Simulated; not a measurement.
# Co2C2O6, a composed functional: a self-consistent calculation at fixed positions

Program: an electronic-structure code (development build), plane waves with its own PAW datasets. The cell is a known structure type with other elements put in, at an estimated volume. It was generated, and needn't be a real material.

## Input

Lengths are in Å, energies in eV and positions fractional. Keys for the starting density, mixing and convergence are left out.

```yaml
crystal:
  lattice:
    - [2.15446063, 3.73163572, 0.0]
    - [-2.15446063, 3.73163572, 0.0]
    - [0.0, -2.48775715, 4.13577318]
  atoms:
    - { symbol: Co, position: [0.0, 0.0, 0.0] }
    - { symbol: Co, position: [0.5, 0.5, 0.5] }
    - { symbol: C, position: [0.25, 0.25, 0.75] }
    - { symbol: C, position: [0.75, 0.75, 0.25] }
    - { symbol: O, position: [0.5398, 0.9602, 0.75] }
    - { symbol: O, position: [0.25, 0.5398, 0.75] }
    - { symbol: O, position: [0.9602, 0.25, 0.75] }
    - { symbol: O, position: [0.4602, 0.0398, 0.25] }
    - { symbol: O, position: [0.75, 0.4602, 0.25] }
    - { symbol: O, position: [0.0398, 0.75, 0.25] }
kpoints:
  mp_grid: { grid: [5, 5, 4], shift: [0.0, 0.0, 0.0] }
magnetization:
  spin_polarized: false
scf:
  occupations: { method: fermi_dirac }
  lower_state_search: "off"
hamiltonian:
  pseudopotentials: { kind: paw }
  xc: { exchange: slater, correlation: pbe }
basis:
  ecutwfc: 420
```

## Result

- Free energy: -13823.8402 eV per cell, -1382.3840 eV per atom (its zero depends on the PAW datasets)
- Energy extrapolated to zero smearing: -13823.7179 eV per cell
- Valence electrons: 78
- k-points at the start of the run: 33
- Spin: not polarised

Electrons near each atom are the smooth valence density's integral over a sphere (radii in Å: Co 1.39, C 1.06, O 0.95). The spheres may overlap, only waves up to 11 Å⁻¹ are summed, and the values aren't ionic charges.

| Atom | Electrons |
|---|---|
| Co 1 | 18.69 |
| Co 2 | 18.69 |
| C 3 | 6.50 |
| C 4 | 6.50 |
| O 5 | 6.10 |
| O 6 | 6.10 |
| O 7 | 6.10 |
| O 8 | 6.10 |
| O 9 | 6.10 |
| O 10 | 6.10 |

Long-wave Fourier components of the smooth valence density, as its integral over the cell times exp(-iG·r), in electrons:

| h k l | d, Å | Re | Im |
|---|---|---|---|
| 0 1 -1 | 3.198 | 16.9 | 0.00 |
| 1 1 0 | 3.198 | 16.9 | 0.00 |
| 1 0 -1 | 3.198 | 16.9 | 0.00 |
| 0 1 1 | 2.385 | 28.6 | 0.00 |
| 1 1 -2 | 2.385 | 28.6 | 0.00 |
| 1 0 1 | 2.385 | 28.6 | 0.00 |
| 1 2 -1 | 2.155 | 13.9 | 0.00 |
| 1 -1 0 | 2.155 | 13.9 | 0.00 |
| 2 1 -1 | 2.155 | 13.9 | 0.00 |
| 0 0 2 | 2.068 | -1.45 | 0.00 |
| 1 2 -2 | 1.911 | 13.6 | 0.00 |
| 1 2 0 | 1.911 | -13.6 | 0.00 |
| 1 -1 1 | 1.911 | -13.6 | 0.00 |
| 1 -1 -1 | 1.911 | 13.6 | 0.00 |

This state isn't known to be the ground state.
